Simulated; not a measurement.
# Li2Sn2P2, r2SCAN: a self-consistent calculation at fixed positions

Program: an electronic-structure code (development build), plane waves with its own PAW datasets. The cell is a known structure type with other elements put in, at an estimated volume. It was generated, and needn't be a real material.

## Input

Lengths are in Å, energies in eV and positions fractional. Keys for the starting density, mixing and convergence are left out.

```yaml
crystal:
  lattice:
    - [3.784899, 0.0, 0.0]
    - [0.0, 3.784899, 0.0]
    - [0.0, 0.0, 7.736148]
  atoms:
    - { symbol: Li, position: [0.25, 0.25, 0.6713] }
    - { symbol: Li, position: [0.75, 0.75, 0.3287] }
    - { symbol: Sn, position: [0.25, 0.25, 0.052] }
    - { symbol: Sn, position: [0.75, 0.75, 0.948] }
    - { symbol: P, position: [0.25, 0.25, 0.3365] }
    - { symbol: P, position: [0.75, 0.75, 0.6635] }
kpoints:
  mp_grid: { grid: [5, 5, 3], shift: [0.0, 0.0, 0.0] }
magnetization:
  spin_polarized: false
scf:
  occupations: { method: fermi_dirac }
  lower_state_search: "off"
hamiltonian:
  pseudopotentials: { kind: paw }
  xc: r2scan
basis:
  ecutwfc: 500
```

## Result

- Free energy: -14004.8374 eV per cell, -2334.1396 eV per atom (its zero depends on the PAW datasets)
- Energy extrapolated to zero smearing: -14004.7957 eV per cell
- Valence electrons: 44
- k-points at the start of the run: 12
- Spin: not polarised

Electrons near each atom are the smooth valence density's integral over a sphere (radii in Å: Li 1.40, Sn 1.40, P 1.39). The spheres may overlap, only waves up to 11 Å⁻¹ are summed, and the values aren't ionic charges.

| Atom | Electrons |
|---|---|
| Li 1 | 2.71 |
| Li 2 | 2.71 |
| Sn 3 | 12.68 |
| Sn 4 | 12.68 |
| P 5 | 4.59 |
| P 6 | 4.59 |

Long-wave Fourier components of the smooth valence density, as its integral over the cell times exp(-iG·r), in electrons:

| h k l | d, Å | Re | Im |
|---|---|---|---|
| 0 0 1 | 7.736 | 16.9 | 0.00 |
| 0 0 2 | 3.868 | 10.7 | 0.00 |
| 0 1 1 | 3.400 | -6.28 | 0.00 |
| 0 1 -1 | 3.400 | 6.28 | 0.00 |
| 1 0 1 | 3.400 | -6.28 | 0.00 |
| 1 0 -1 | 3.400 | 6.28 | 0.00 |
| 0 1 2 | 2.705 | -9.51 | 0.00 |
| 0 1 -2 | 2.705 | 9.51 | 0.00 |
| 1 0 2 | 2.705 | -9.51 | 0.00 |
| 1 0 -2 | 2.705 | 9.51 | 0.00 |
| 1 1 0 | 2.676 | -20.7 | 0.00 |
| 1 -1 0 | 2.676 | 20.7 | 0.00 |
| 0 0 3 | 2.579 | 13.6 | 0.00 |
| 1 1 1 | 2.529 | -10.5 | 0.00 |

This state isn't known to be the ground state.
